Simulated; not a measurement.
# I5PdRb2, a composed functional: a self-consistent calculation at fixed positions

Program: an electronic-structure code (development build), plane waves with its own PAW datasets. The cell is a crystal's, with a point defect. It was generated, and needn't be a real material.

## Input

Lengths are in Å, energies in eV and positions fractional. Keys for the starting density, mixing and convergence are left out.

```yaml
crystal:
  lattice:
    - [-0.03199, 5.491819, 5.478864]
    - [5.456502, -0.011265, 5.458138]
    - [5.423074, 5.437666, 0.022163]
  atoms:
    - { symbol: I, position: [0.180064, 0.773622, 0.284679] }
    - { symbol: I, position: [0.247193, 0.763945, 0.736624] }
    - { symbol: I, position: [0.773814, 0.237121, 0.735128] }
    - { symbol: I, position: [0.267832, 0.1984, 0.793118] }
    - { symbol: I, position: [0.749194, 0.756187, 0.243075] }
    - { symbol: Pd, position: [0.981926, 0.996085, 0.011156] }
    - { symbol: Rb, position: [0.276609, 0.2548, 0.218205] }
    - { symbol: Rb, position: [0.726702, 0.760265, 0.757314] }
kpoints:
  mp_grid: { grid: [3, 3, 3], shift: [0.0, 0.5, 0.5] }
magnetization:
  spin_polarized: false
scf:
  occupations: { method: fermi_dirac, width: 0.0233 }
  lower_state_search: "off"
hamiltonian:
  pseudopotentials: { kind: paw }
  xc:
    exchange: { pbe: { weight: 1.0, kappa: 1.048, mu: 0.2156 } }
    correlation: lyp
basis:
  ecutwfc: 420
```

## Result

- Free energy: -51058.0484 eV per cell, -6382.2561 eV per atom (its zero depends on the PAW datasets)
- Energy extrapolated to zero smearing: -51058.0414 eV per cell
- Valence electrons: 121
- k-points at the start of the run: 14
- Spin: not polarised

Electrons near each atom are the smooth valence density's integral over a sphere (radii in Å: I 1.40, Pd 1.40, Rb 1.40). The spheres may overlap, only waves up to 11 Å⁻¹ are summed, and the values aren't ionic charges.

| Atom | Electrons |
|---|---|
| I 1 | 15.14 |
| I 2 | 15.08 |
| I 3 | 15.12 |
| I 4 | 15.13 |
| I 5 | 15.14 |
| Pd 6 | 17.33 |
| Rb 7 | 7.44 |
| Rb 8 | 7.45 |

Long-wave Fourier components of the smooth valence density, as its integral over the cell times exp(-iG·r), in electrons:

| h k l | d, Å | Re | Im |
|---|---|---|---|
| 1 0 0 | 6.347 | 20.9 | -11.8 |
| 0 1 0 | 6.315 | 26.4 | 15.9 |
| 1 1 1 | 6.298 | 15.8 | 16.1 |
| 0 0 1 | 6.264 | 16.6 | 13.7 |
| 1 0 1 | 5.470 | 15.5 | -5.78 |
| 1 1 0 | 5.457 | 15.8 | 2.51 |
| 0 1 1 | 5.455 | 43.8 | -2.90 |
| 1 -1 0 | 3.886 | 13.2 | -8.25 |
| 2 1 1 | 3.879 | -10.8 | 0.35 |
| 1 2 1 | 3.859 | 12.4 | -0.61 |
| 1 0 -1 | 3.858 | 8.68 | 5.43 |
| 0 1 -1 | 3.848 | -10.4 | -8.59 |
| 1 1 2 | 3.840 | 11.5 | -3.08 |
| 2 0 1 | 3.315 | 0.59 | -9.63 |

This state isn't known to be the ground state.
